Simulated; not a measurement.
# MgI2, PBE: a self-consistent calculation at fixed positions

Program: an electronic-structure code (development build), plane waves with its own PAW datasets. The cell is a known structure type with other elements put in, then strained and with its atoms displaced. It was generated, and needn't be a real material.

## Input

Lengths are in Å, energies in eV and positions fractional. Keys for the starting density, mixing and convergence are left out.

```yaml
crystal:
  lattice:
    - [4.217495, 0.10523, -0.029573]
    - [-2.017616, 3.424334, 0.003338]
    - [-0.04859, -0.02172, 6.75607]
  atoms:
    - { symbol: Mg, position: [0.000912, 0.029917, 0.004543] }
    - { symbol: I, position: [0.294835, 0.634398, 0.245531] }
    - { symbol: I, position: [0.641187, 0.298044, 0.758927] }
kpoints:
  mp_grid: { grid: [5, 5, 3], shift: [0.0, 0.0, 0.0] }
magnetization:
  spin_polarized: false
scf:
  occupations: { method: fermi_dirac }
  lower_state_search: "off"
hamiltonian:
  pseudopotentials: { kind: paw }
  xc: pbe
basis:
  ecutwfc: 420
```

## Result

- Free energy: -16952.6068 eV per cell, -5650.8689 eV per atom (its zero depends on the PAW datasets)
- Energy extrapolated to zero smearing: -16952.6068 eV per cell
- Valence electrons: 44
- k-points at the start of the run: 38
- Spin: not polarised

Electrons near each atom are the smooth valence density's integral over a sphere (radii in Å: Mg 1.40, I 1.40). The spheres may overlap, only waves up to 11 Å⁻¹ are summed, and the values aren't ionic charges.

| Atom | Electrons |
|---|---|
| Mg 1 | 8.90 |
| I 2 | 15.18 |
| I 3 | 15.16 |

Long-wave Fourier components of the smooth valence density, as its integral over the cell times exp(-iG·r), in electrons:

| h k l | d, Å | Re | Im |
|---|---|---|---|
| 0 0 1 | 6.755 | 10.3 | -0.27 |
| 1 0 0 | 3.687 | -3.12 | -2.25 |
| 1 -1 0 | 3.523 | -5.11 | 1.51 |
| 0 1 0 | 3.474 | -3.62 | -3.78 |
| 0 0 2 | 3.378 | -14.8 | 0.20 |
| 1 0 -1 | 3.257 | 25.6 | 4.16 |
| 1 0 1 | 3.216 | -11.9 | -3.90 |
| 1 -1 -1 | 3.135 | -11.2 | 1.48 |
| 1 -1 1 | 3.113 | 24.1 | 0.67 |
| 0 1 -1 | 3.097 | -11.0 | -5.35 |
| 0 1 1 | 3.082 | 24.2 | 1.92 |
| 1 0 -2 | 2.510 | 15.5 | 2.42 |
| 1 0 2 | 2.472 | 12.7 | 0.68 |
| 1 -1 -2 | 2.449 | 14.0 | 1.67 |

This state isn't known to be the ground state.
